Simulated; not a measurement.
# Hg2As2S6, PBE: a self-consistent calculation at fixed positions

Program: an electronic-structure code (development build), plane waves with its own PAW datasets. The cell is a known structure type with other elements put in, at an estimated volume. It was generated, and needn't be a real material.

## Input

Lengths are in Å, energies in eV and positions fractional. Keys for the starting density, mixing and convergence are left out.

```yaml
crystal:
  lattice:
    - [3.1802, 5.508266, 0.0]
    - [-3.1802, 5.508266, 0.0]
    - [-3.1802, 1.836085, 6.639046]
  atoms:
    - { symbol: Hg, position: [0.3291, 0.3418, 0.9873] }
    - { symbol: Hg, position: [0.67128, 0.65744, 0.01394] }
    - { symbol: As, position: [0.0567, 0.8866, 0.17] }
    - { symbol: As, position: [0.9424, 0.1152, 0.8271] }
    - { symbol: S, position: [0.7651, 0.1362, 0.2603] }
    - { symbol: S, position: [0.0987, 0.5048, 0.2603] }
    - { symbol: S, position: [0.3965, 0.8384, 0.2603] }
    - { symbol: S, position: [0.2303, 0.8648, 0.7413] }
    - { symbol: S, position: [0.9049, 0.489, 0.7413] }
    - { symbol: S, position: [0.6061, 0.1636, 0.7413] }
kpoints:
  mp_grid: { grid: [4, 4, 3], shift: [0.0, 0.0, 0.5] }
magnetization:
  spin_polarized: false
scf:
  occupations: { method: fermi_dirac }
  lower_state_search: "off"
hamiltonian:
  pseudopotentials: { kind: paw }
  xc: pbe
basis:
  ecutwfc: 420
```

## Result

- Free energy: -42750.4864 eV per cell, -4275.0486 eV per atom (its zero depends on the PAW datasets)
- Energy extrapolated to zero smearing: -42750.4856 eV per cell
- Valence electrons: 106
- k-points at the start of the run: 26
- Spin: not polarised

Electrons near each atom are the smooth valence density's integral over a sphere (radii in Å: Hg 1.40, As 1.40, S 1.32). The spheres may overlap, only waves up to 11 Å⁻¹ are summed, and the values aren't ionic charges.

| Atom | Electrons |
|---|---|
| Hg 1 | 18.46 |
| Hg 2 | 18.45 |
| As 3 | 14.94 |
| As 4 | 15.06 |
| S 5 | 5.38 |
| S 6 | 5.38 |
| S 7 | 5.37 |
| S 8 | 5.41 |
| S 9 | 5.41 |
| S 10 | 5.41 |

Long-wave Fourier components of the smooth valence density, as its integral over the cell times exp(-iG·r), in electrons:

| h k l | d, Å | Re | Im |
|---|---|---|---|
| 0 0 1 | 6.639 | 46.6 | -0.01 |
| 0 1 1 | 5.309 | 9.16 | 0.10 |
| 1 0 0 | 5.309 | 9.15 | 0.08 |
| 1 1 0 | 5.309 | 9.15 | -0.08 |
| 0 1 0 | 4.820 | 2.40 | -0.37 |
| 1 0 -1 | 4.820 | 2.39 | -0.38 |
| 1 1 1 | 4.820 | 2.39 | 0.38 |
| 1 1 -1 | 3.694 | -9.90 | -0.28 |
| 0 1 2 | 3.694 | -9.89 | 0.29 |
| 1 0 1 | 3.694 | -9.90 | 0.28 |
| 0 0 2 | 3.320 | -2.95 | -0.24 |
| 0 1 -1 | 3.228 | -21.8 | -0.03 |
| 1 0 -2 | 3.228 | -21.8 | -0.03 |
| 1 1 2 | 3.228 | -21.8 | 0.03 |

This state isn't known to be the ground state.
